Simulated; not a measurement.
# SiH2, PBE: a self-consistent calculation at fixed positions

Program: an electronic-structure code (development build), plane waves with its own PAW datasets. The system is an isolated atom, molecule or cluster in a periodic box.

## Input

Lengths are in Å, energies in eV and positions fractional. Keys for the starting density, mixing and convergence are left out.

```yaml
crystal:
  lattice:
    - [11.971064, 0.0, 0.0]
    - [0.0, 10.533608, 0.0]
    - [0.0, 0.0, 9.67354]
  atoms:
    - { symbol: Si, position: [0.487668261, 0.540635409, 0.527923851], spin: 2.0 }
    - { symbol: H, position: [0.597520552, 0.471389231, 0.522852462] }
    - { symbol: H, position: [0.402479448, 0.459364591, 0.472076149] }
kpoints:
  mp_grid: { grid: [1, 1, 1], shift: [0.0, 0.0, 0.0] }
magnetization:
  spin_polarized: true
scf:
  occupations: { method: gaussian, width: 0.0634 }
hamiltonian:
  pseudopotentials: { kind: paw }
  xc: pbe
basis:
  ecutwfc: 420
```

## Result

- Free energy: -664.6228 eV per cell, -221.5409 eV per atom (its zero depends on the PAW datasets)
- Energy extrapolated to zero smearing: -664.6228 eV per cell
- Valence electrons: 6
- k-points at the start of the run: 1
- Spin: collinear, with every site's spin moment under 0.01 μB

Electrons near each atom are the smooth valence density's integral over a sphere (radii in Å: Si 1.40, H 0.66). The spheres may overlap, only waves up to 11 Å⁻¹ are summed, and the values aren't ionic charges.

| Atom | Electrons |
|---|---|
| Si 1 | 3.32 |
| H 2 | 0.71 |
| H 3 | 0.75 |

Long-wave Fourier components of the smooth valence density, as its integral over the cell times exp(-iG·r), in electrons:

| h k l | d, Å | Re | Im |
|---|---|---|---|
| 1 0 0 | 11.971 | -5.24 | -0.28 |
| 0 1 0 | 10.534 | -5.28 | 0.53 |
| 0 0 1 | 9.674 | -5.40 | 0.61 |
| 1 1 0 | 7.908 | 4.65 | -0.31 |
| 1 -1 0 | 7.908 | 4.55 | 0.77 |
| 1 0 1 | 7.524 | 4.57 | -0.32 |
| 1 0 -1 | 7.524 | 4.86 | 0.81 |
| 0 1 1 | 7.125 | 4.51 | -0.92 |
| 0 1 -1 | 7.125 | 5.04 | 0.10 |
| 1 1 1 | 6.122 | -3.81 | 0.76 |
| 1 1 -1 | 6.122 | -4.58 | -0.30 |
| 1 -1 1 | 6.122 | -4.22 | -0.21 |
| 1 -1 -1 | 6.122 | -4.02 | -1.03 |
| 2 0 0 | 5.986 | 3.39 | 0.45 |

This state isn't known to be the ground state.
